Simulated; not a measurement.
# Cd4Sn2F2, HSE06: a self-consistent calculation at fixed positions

Program: an electronic-structure code (development build), plane waves with its own PAW datasets. The cell is a known structure type with other elements put in, then strained and with its atoms displaced. It was generated, and needn't be a real material.

## Input

Lengths are in Å, energies in eV and positions fractional. Keys for the starting density, mixing and convergence are left out.

```yaml
crystal:
  lattice:
    - [4.227825, 0.033393, -0.073964]
    - [0.033393, 4.208023, 0.035685]
    - [-0.157322, 0.075902, 8.984688]
  atoms:
    - { symbol: Cd, position: [0.25136, 0.196514, 0.35625] }
    - { symbol: Cd, position: [0.78192, 0.739956, 0.641171] }
    - { symbol: Cd, position: [0.234698, 0.766763, 0.013225] }
    - { symbol: Cd, position: [0.732937, 0.257991, 0.001376] }
    - { symbol: Sn, position: [0.293642, 0.286571, 0.822228] }
    - { symbol: Sn, position: [0.766695, 0.754523, 0.207635] }
    - { symbol: F, position: [0.238765, 0.744379, 0.490824] }
    - { symbol: F, position: [0.754961, 0.281863, 0.50523] }
kpoints:
  mp_grid: { grid: [3, 3, 1], shift: [0, 0, 0] }
magnetization:
  spin_polarized: false
scf:
  occupations: { method: fermi_dirac, width: 0.1229 }
hamiltonian:
  pseudopotentials: { kind: paw }
  xc: hse06
basis:
  ecutwfc: 420
```

## Result

The hybrid ran on the mesh above. Its free energy and density were then corrected to a 4×4×2 mesh, by adding the change that a PBE run showed between the two meshes.

- Free energy: -46702.9721 eV per cell, -5837.8715 eV per atom (its zero depends on the PAW datasets)
- Valence electrons: 122
- k-points at the start of the run: 5
- Spin: not polarised

Electrons near each atom are the smooth valence density's integral over a sphere (radii in Å: Cd 1.40, Sn 1.40, F 0.96). The spheres may overlap, only waves up to 11 Å⁻¹ are summed, and the values aren't ionic charges.

| Atom | Electrons |
|---|---|
| Cd 1 | 18.48 |
| Cd 2 | 18.44 |
| Cd 3 | 19.01 |
| Cd 4 | 19.07 |
| Sn 5 | 12.44 |
| Sn 6 | 12.34 |
| F 7 | 6.70 |
| F 8 | 6.69 |

Long-wave Fourier components of the smooth valence density, as its integral over the cell times exp(-iG·r), in electrons:

| h k l | d, Å | Re | Im |
|---|---|---|---|
| 0 0 1 | 8.980 | 9.64 | -2.95 |
| 0 0 2 | 4.490 | 22.3 | 0.18 |
| 1 0 0 | 4.226 | 1.81 | -0.01 |
| 0 1 0 | 4.207 | 1.61 | 1.16 |
| 1 0 -1 | 3.876 | 4.03 | -0.54 |
| 0 1 1 | 3.835 | -4.76 | -9.72 |
| 0 1 -1 | 3.785 | 2.51 | 4.64 |
| 1 0 1 | 3.772 | -11.1 | -2.54 |
| 1 0 -2 | 3.133 | -35.7 | 3.74 |
| 0 1 2 | 3.097 | 37.1 | 1.38 |
| 0 1 -2 | 3.044 | -37.7 | -5.48 |
| 1 0 2 | 3.024 | 35.8 | -6.58 |
| 1 1 0 | 3.006 | -3.54 | 2.51 |
| 0 0 3 | 2.993 | 26.0 | 0.51 |

This state isn't known to be the ground state.
